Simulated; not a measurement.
# Hf2F12Rb4, PBE: a self-consistent calculation at fixed positions

Program: an electronic-structure code (development build), plane waves with its own PAW datasets. The cell is a slab in vacuum. It was generated, and needn't be a real material.

## Input

Lengths are in Å, energies in eV and positions fractional. Keys for the starting density, mixing and convergence are left out.

```yaml
crystal:
  lattice:
    - [4.843924, 0.0, 0.0]
    - [-0.188606, -6.107797, 0.0]
    - [0.0, 0.0, 18.433057]
  atoms:
    - { symbol: Hf, position: [0.056714, 0.749399, 0.146097] }
    - { symbol: Hf, position: [0.103042, 0.241478, 0.432534] }
    - { symbol: F, position: [0.226766, 0.493582, 0.187122] }
    - { symbol: F, position: [0.327263, 0.982631, 0.48268] }
    - { symbol: F, position: [0.244875, 0.021035, 0.193344] }
    - { symbol: F, position: [0.285209, 0.529018, 0.485883] }
    - { symbol: F, position: [0.217986, 0.766391, 0.044702] }
    - { symbol: F, position: [0.291088, 0.28325, 0.344277] }
    - { symbol: F, position: [0.786976, 0.00652, 0.091855] }
    - { symbol: F, position: [0.848719, 0.512826, 0.380468] }
    - { symbol: F, position: [0.875694, 0.729059, 0.237003] }
    - { symbol: F, position: [0.922664, 0.26078, 0.527248] }
    - { symbol: F, position: [0.81095, 0.495274, 0.090279] }
    - { symbol: F, position: [0.896586, 0.987813, 0.38692] }
    - { symbol: Rb, position: [0.762595, 0.249868, 0.227551] }
    - { symbol: Rb, position: [0.861324, 0.782361, 0.531494] }
    - { symbol: Rb, position: [0.298862, 0.259333, 0.045826] }
    - { symbol: Rb, position: [0.38687, 0.7401, 0.33518] }
kpoints:
  mp_grid: { grid: [4, 3, 1], shift: [0.0, 0.5, 0.0] }
magnetization:
  spin_polarized: false
scf:
  occupations: { method: fermi_dirac }
  lower_state_search: "off"
hamiltonian:
  pseudopotentials: { kind: paw }
  xc: pbe
basis:
  ecutwfc: 420
```

## Result

- Free energy: -54237.5353 eV per cell, -3013.1964 eV per atom (its zero depends on the PAW datasets)
- Energy extrapolated to zero smearing: -54237.5353 eV per cell
- Valence electrons: 172
- k-points at the start of the run: 7
- Spin: not polarised

Electrons near each atom are the smooth valence density's integral over a sphere (radii in Å: Hf 1.40, F 0.96, Rb 1.40). The spheres may overlap, only waves up to 11 Å⁻¹ are summed, and the values aren't ionic charges.

| Atom | Electrons |
|---|---|
| Hf 1 | 24.40 |
| Hf 2 | 24.36 |
| F 3 | 6.76 |
| F 4 | 6.69 |
| F 5 | 6.72 |
| F 6 | 6.69 |
| F 7 | 6.71 |
| F 8 | 6.79 |
| F 9 | 6.66 |
| F 10 | 6.67 |
| F 11 | 6.79 |
| F 12 | 6.74 |
| F 13 | 6.69 |
| F 14 | 6.73 |
| Rb 15 | 7.47 |
| Rb 16 | 7.46 |
| Rb 17 | 7.44 |
| Rb 18 | 7.46 |

Long-wave Fourier components of the smooth valence density, as its integral over the cell times exp(-iG·r), in electrons:

| h k l | d, Å | Re | Im |
|---|---|---|---|
| 0 0 1 | 18.433 | -22.1 | -92.5 |
| 0 0 2 | 9.216 | 26.2 | -14.3 |
| 0 0 3 | 6.144 | -40.5 | -44.7 |
| 0 1 0 | 6.108 | -0.38 | 1.39 |
| 0 1 1 | 5.798 | 6.85 | 32.1 |
| 0 1 -1 | 5.798 | -9.43 | 27.9 |
| 0 1 2 | 5.091 | 37.5 | -18.9 |
| 0 1 -2 | 5.091 | -30.6 | -17.7 |
| 1 0 0 | 4.842 | 54.7 | -27.7 |
| 1 0 1 | 4.683 | -22.4 | -23.7 |
| 1 0 -1 | 4.683 | 6.07 | 34.5 |
| 0 0 4 | 4.608 | -10.9 | 17.8 |
| 0 1 3 | 4.332 | -14.7 | -12.7 |
| 0 1 -3 | 4.332 | 9.53 | -9.83 |

This state isn't known to be the ground state.
